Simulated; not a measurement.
# Ag2Ga2Se4, r2SCAN: a self-consistent calculation at fixed positions

Program: an electronic-structure code (development build), plane waves with its own PAW datasets. The cell is a known structure type with other elements put in, then strained and with its atoms displaced. It was generated, and needn't be a real material.

## Input

Lengths are in Å, energies in eV and positions fractional. Keys for the starting density, mixing and convergence are left out.

```yaml
crystal:
  lattice:
    - [-0.055559, 5.792491, -0.008705]
    - [5.822872, -0.055559, 0.01775]
    - [2.866242, 2.877006, -5.713463]
  atoms:
    - { symbol: Ag, position: [0.007282, 0.006971, 0.992986] }
    - { symbol: Ag, position: [0.749489, 0.253223, 0.501934] }
    - { symbol: Ga, position: [0.515323, 0.505807, 0.995017] }
    - { symbol: Ga, position: [0.246818, 0.749795, 0.510896] }
    - { symbol: Se, position: [0.374182, 0.380363, 0.743035] }
    - { symbol: Se, position: [0.618066, 0.121966, 0.247983] }
    - { symbol: Se, position: [0.873139, 0.868634, 0.747835] }
    - { symbol: Se, position: [0.132465, 0.624655, 0.256377] }
kpoints:
  mp_grid: { grid: [4, 4, 3], shift: [0.0, 0.0, 0.5] }
magnetization:
  spin_polarized: false
scf:
  occupations: { method: fermi_dirac, width: 0.0375 }
  lower_state_search: "off"
hamiltonian:
  pseudopotentials: { kind: paw }
  xc: r2scan
basis:
  ecutwfc: 500
```

## Result

- Free energy: -44704.7507 eV per cell, -5588.0938 eV per atom (its zero depends on the PAW datasets)
- Energy extrapolated to zero smearing: -44704.7507 eV per cell
- Valence electrons: 128
- k-points at the start of the run: 26
- Spin: not polarised

Electrons near each atom are the smooth valence density's integral over a sphere (radii in Å: Ag 1.40, Ga 1.40, Se 1.40). The spheres may overlap, only waves up to 11 Å⁻¹ are summed, and the values aren't ionic charges.

| Atom | Electrons |
|---|---|
| Ag 1 | 18.20 |
| Ag 2 | 18.21 |
| Ga 3 | 11.95 |
| Ga 4 | 12.01 |
| Se 5 | 15.18 |
| Se 6 | 15.15 |
| Se 7 | 15.19 |
| Se 8 | 15.13 |

Long-wave Fourier components of the smooth valence density, as the integral over the cell of the density times exp(-iG·r), in electrons:

| h k l | d, Å | Re | Im |
|---|---|---|---|
| 0 0 1 | 5.718 | -1.20 | 2.04 |
| 0 1 0 | 5.201 | 4.31 | -4.66 |
| 0 1 1 | 5.176 | 5.30 | 4.17 |
| 1 0 1 | 5.173 | 4.48 | -2.89 |
| 1 0 0 | 5.161 | 4.47 | 4.70 |
| 1 -1 0 | 4.146 | -0.01 | -0.74 |
| 1 1 1 | 4.067 | -0.10 | -1.95 |
| 1 -1 1 | 3.367 | 46.1 | 46.6 |
| 1 -1 -1 | 3.346 | 45.6 | -46.7 |
| 1 1 0 | 3.318 | 45.4 | 43.8 |
| 1 1 2 | 3.311 | 47.0 | -48.4 |
| 0 1 -1 | 3.198 | 5.88 | 4.00 |
| 1 0 2 | 3.188 | 4.31 | 6.82 |
| 0 1 2 | 3.180 | 3.73 | -4.75 |

This state isn't known to be the ground state.
